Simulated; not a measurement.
# Bi2O6Y, r2SCAN with spin-orbit coupling: a self-consistent calculation at fixed positions

Program: an electronic-structure code (development build), plane waves with its own PAW datasets. The cell is a known structure type with other elements put in, at an estimated volume. It was generated, and needn't be a real material.

## Input

Lengths are in Å, energies in eV and positions fractional. Keys for the starting density, mixing and convergence are left out.

```yaml
crystal:
  lattice:
    - [3.507379, 2.046141, 0.0]
    - [3.507379, -2.046141, 0.0]
    - [0.027622, 0.0, -9.891257]
  atoms:
    - { symbol: Bi, position: [0.631, 0.695, 0.642] }
    - { symbol: Bi, position: [0.305, 0.369, 0.358] }
    - { symbol: O, position: [0.579, 0.749, 0.987] }
    - { symbol: O, position: [0.251, 0.421, 0.013] }
    - { symbol: O, position: [0.659, 0.659, 0.416] }
    - { symbol: O, position: [0.341, 0.341, 0.584] }
    - { symbol: O, position: [0.0, 0.0, 0.803] }
    - { symbol: O, position: [0.0, 0.0, 0.197] }
    - { symbol: "Y", position: [0.0, 0.0, 0.0] }
kpoints:
  mp_grid: { grid: [5, 5, 2], shift: [0.0, 0.0, 0.0] }
magnetization:
  noncollinear: true
  spin_orbit: true
scf:
  occupations: { method: methfessel_paxton, width: 0.2988 }
hamiltonian:
  pseudopotentials: { kind: paw_fr }
  xc: r2scan
basis:
  ecutwfc: 500
```

## Result

- Free energy: -32013.6177 eV per cell, -3557.0686 eV per atom (its zero depends on the PAW datasets)
- Energy extrapolated to zero smearing: -32013.6104 eV per cell
- Valence electrons: 77
- k-points at the start of the run: 18
- Spin: spinor wavefunctions, with every site's spin moment under 0.01 μB

Electrons near each atom are the smooth valence density's integral over a sphere (radii in Å: Bi 1.40, O 0.95, Y 1.40). The spheres may overlap, only waves up to 11 Å⁻¹ are summed, and the values aren't ionic charges.

| Atom | Electrons |
|---|---|
| Bi 1 | 12.54 |
| Bi 2 | 12.54 |
| O 3 | 5.48 |
| O 4 | 5.48 |
| O 5 | 5.65 |
| O 6 | 5.65 |
| O 7 | 5.57 |
| O 8 | 5.57 |
| Y 9 | 9.73 |

Long-wave Fourier components of the smooth valence density, as its integral over the cell times exp(-iG·r), in electrons:

| h k l | d, Å | Re | Im |
|---|---|---|---|
| 0 0 1 | 9.891 | -1.82 | 0.00 |
| 0 0 2 | 4.946 | 10.4 | 0.00 |
| 0 1 0 | 3.535 | -2.84 | 4.45 |
| 1 0 0 | 3.535 | -2.84 | -4.45 |
| 1 1 0 | 3.507 | -1.01 | 0.00 |
| 0 1 1 | 3.330 | 7.19 | 4.00 |
| 1 0 1 | 3.330 | 7.19 | -4.00 |
| 0 1 -1 | 3.327 | 22.7 | -1.17 |
| 1 0 -1 | 3.327 | 22.7 | 1.17 |
| 1 1 1 | 3.309 | 21.2 | 0.00 |
| 1 1 -1 | 3.303 | 4.86 | 0.00 |
| 0 0 3 | 3.297 | 22.2 | 0.00 |
| 0 1 2 | 2.878 | -1.50 | 0.02 |
| 1 0 2 | 2.878 | -1.50 | -0.02 |

A later search on this cell and these settings reached a state 83 meV per atom lower, so the state above isn't the ground state.
